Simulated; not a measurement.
# Eu4Cd2Sb4, PBE +U: a self-consistent calculation at fixed positions

Program: an electronic-structure code (development build), plane waves with its own PAW datasets. The cell is a known structure type with other elements put in, at an estimated volume. It was generated, and needn't be a real material.

## Input

Lengths are in Å, energies in eV and positions fractional. Keys for the starting density, mixing and convergence are left out.

```yaml
crystal:
  lattice:
    - [4.61972323, 0.0, 0.0]
    - [2.30986161, -8.76091553, 0.0]
    - [0.0, 0.0, -7.79886375]
  atoms:
    - { symbol: Eu, position: [0.29783, 0.40434, 0.39366], spin: 7.0 }
    - { symbol: Eu, position: [0.70217, 0.59566, 0.89366], spin: -7.0 }
    - { symbol: Eu, position: [0.46614, 0.06772, 0.73382], spin: 7.0 }
    - { symbol: Eu, position: [0.53386, 0.93228, 0.23382], spin: -7.0 }
    - { symbol: Cd, position: [0.09655, 0.8069, 0.57503] }
    - { symbol: Cd, position: [0.90345, 0.1931, 0.07503] }
    - { symbol: Sb, position: [0.06326, 0.87348, 0.94136] }
    - { symbol: Sb, position: [0.93674, 0.12652, 0.44136] }
    - { symbol: Sb, position: [0.32336, 0.35328, 0.98021] }
    - { symbol: Sb, position: [0.67664, 0.64672, 0.48021] }
kpoints:
  mp_grid: { grid: [4, 2, 3], shift: [0.0, 0.0, 0.5] }
magnetization:
  spin_polarized: true
scf:
  occupations: { method: fermi_dirac }
hamiltonian:
  pseudopotentials: { kind: paw }
  xc: pbe
  hubbard:
    projectors: all-electron-ortho-atomic
    sites: [{ species: Eu, l: f, u_eff: 6.89 }]
basis:
  ecutwfc: 420
```

## Result

- Free energy: -77519.9561 eV per cell, -7751.9956 eV per atom (its zero depends on the PAW datasets)
- Energy extrapolated to zero smearing: -77519.9510 eV per cell
- Valence electrons: 168
- k-points at the start of the run: 14
- Spin: collinear
- Total spin moment of the cell: about 0.0 μB

Electrons near each atom are the smooth valence density's integral over a sphere (radii in Å: Eu 1.40, Cd 1.40, Sb 1.40). The spheres may overlap, only waves up to 11 Å⁻¹ are summed, and the values aren't ionic charges. The spin moments are the program's own, from other spheres that don't overlap.

| Atom | Electrons | Spin moment, μB |
|---|---|---|
| Eu 1 | 14.84 | 6.95 |
| Eu 2 | 14.84 | -6.95 |
| Eu 3 | 14.88 | 6.93 |
| Eu 4 | 14.88 | -6.93 |
| Cd 5 | 18.79 | 0.00 |
| Cd 6 | 18.79 | 0.00 |
| Sb 7 | 13.24 | 0.01 |
| Sb 8 | 13.24 | -0.01 |
| Sb 9 | 13.27 | 0.00 |
| Sb 10 | 13.27 | 0.00 |

Long-wave Fourier components of the smooth valence density, as its integral over the cell times exp(-iG·r), in electrons:

| h k l | d, Å | Re | Im |
|---|---|---|---|
| 0 1 0 | 8.761 | 18.7 | 0.00 |
| 0 1 1 | 5.825 | -17.4 | -19.0 |
| 0 1 -1 | 5.825 | 17.4 | -19.0 |
| 1 0 0 | 4.467 | 5.60 | 0.00 |
| 1 1 0 | 4.467 | 5.60 | 0.00 |
| 0 2 0 | 4.380 | -5.53 | 0.00 |
| 0 0 2 | 3.899 | 37.5 | 12.9 |
| 1 0 1 | 3.876 | 4.39 | 6.94 |
| 1 0 -1 | 3.876 | -4.39 | 6.94 |
| 1 1 1 | 3.876 | -4.39 | -6.94 |
| 1 1 -1 | 3.876 | 4.39 | -6.94 |
| 0 2 1 | 3.819 | 11.6 | 7.01 |
| 0 2 -1 | 3.819 | -11.6 | 7.01 |
| 1 -1 0 | 3.623 | 20.0 | 0.00 |

This state isn't known to be the ground state.
